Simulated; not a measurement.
# N6K2Zr, r2SCAN: a self-consistent calculation at fixed positions

Program: an electronic-structure code (development build), plane waves with its own PAW datasets. The cell is a known structure type with other elements put in, at an estimated volume. It was generated, and needn't be a real material.

## Input

Lengths are in Å, energies in eV and positions fractional. Keys for the starting density, mixing and convergence are left out.

```yaml
crystal:
  lattice:
    - [5.900706, 0.0, 0.0]
    - [-2.950353, 5.110165, 0.0]
    - [0.0, 0.0, 4.617111]
  atoms:
    - { symbol: "N", position: [0.167, 0.833, 0.206] }
    - { symbol: "N", position: [0.167, 0.334, 0.206] }
    - { symbol: "N", position: [0.666, 0.833, 0.206] }
    - { symbol: "N", position: [0.833, 0.167, 0.794] }
    - { symbol: "N", position: [0.334, 0.167, 0.794] }
    - { symbol: "N", position: [0.833, 0.666, 0.794] }
    - { symbol: K, position: [0.3333, 0.6667, 0.691] }
    - { symbol: K, position: [0.6667, 0.3333, 0.309] }
    - { symbol: Zr, position: [0.0, 0.0, 0.0] }
kpoints:
  mp_grid: { grid: [4, 4, 4], shift: [0.0, 0.0, 0.0] }
magnetization:
  spin_polarized: false
scf:
  occupations: { method: fermi_dirac }
  lower_state_search: "off"
hamiltonian:
  pseudopotentials: { kind: paw }
  xc: r2scan
basis:
  ecutwfc: 500
```

## Result

- Free energy: -9570.5827 eV per cell, -1063.3981 eV per atom (its zero depends on the PAW datasets)
- Energy extrapolated to zero smearing: -9570.4379 eV per cell
- Valence electrons: 60
- k-points at the start of the run: 24
- Spin: not polarised

Electrons near each atom are the smooth valence density's integral over a sphere (radii in Å: N 1.02, K 1.40, Zr 1.40). The spheres may overlap, only waves up to 11 Å⁻¹ are summed, and the values aren't ionic charges.

| Atom | Electrons |
|---|---|
| N 1 | 4.45 |
| N 2 | 4.45 |
| N 3 | 4.45 |
| N 4 | 4.45 |
| N 5 | 4.45 |
| N 6 | 4.45 |
| K 7 | 7.89 |
| K 8 | 7.89 |
| Zr 9 | 11.69 |

Long-wave Fourier components of the smooth valence density, as its integral over the cell times exp(-iG·r), in electrons:

| h k l | d, Å | Re | Im |
|---|---|---|---|
| 0 1 0 | 5.110 | 6.26 | 0.00 |
| 1 0 0 | 5.110 | 6.26 | 0.00 |
| 1 -1 0 | 5.110 | 6.25 | 0.00 |
| 0 0 1 | 4.617 | 10.6 | 0.00 |
| 0 1 1 | 3.426 | 6.80 | 0.00 |
| 0 1 -1 | 3.426 | 12.8 | 0.00 |
| 1 0 1 | 3.426 | 12.8 | 0.00 |
| 1 0 -1 | 3.426 | 6.80 | 0.00 |
| 1 -1 1 | 3.426 | 6.80 | 0.00 |
| 1 -1 -1 | 3.426 | 12.8 | 0.00 |
| 1 1 0 | 2.950 | 9.35 | 0.00 |
| 2 -1 0 | 2.950 | 9.35 | 0.00 |
| 1 -2 0 | 2.950 | 9.35 | 0.00 |
| 0 2 0 | 2.555 | -7.82 | 0.00 |

This state isn't known to be the ground state.
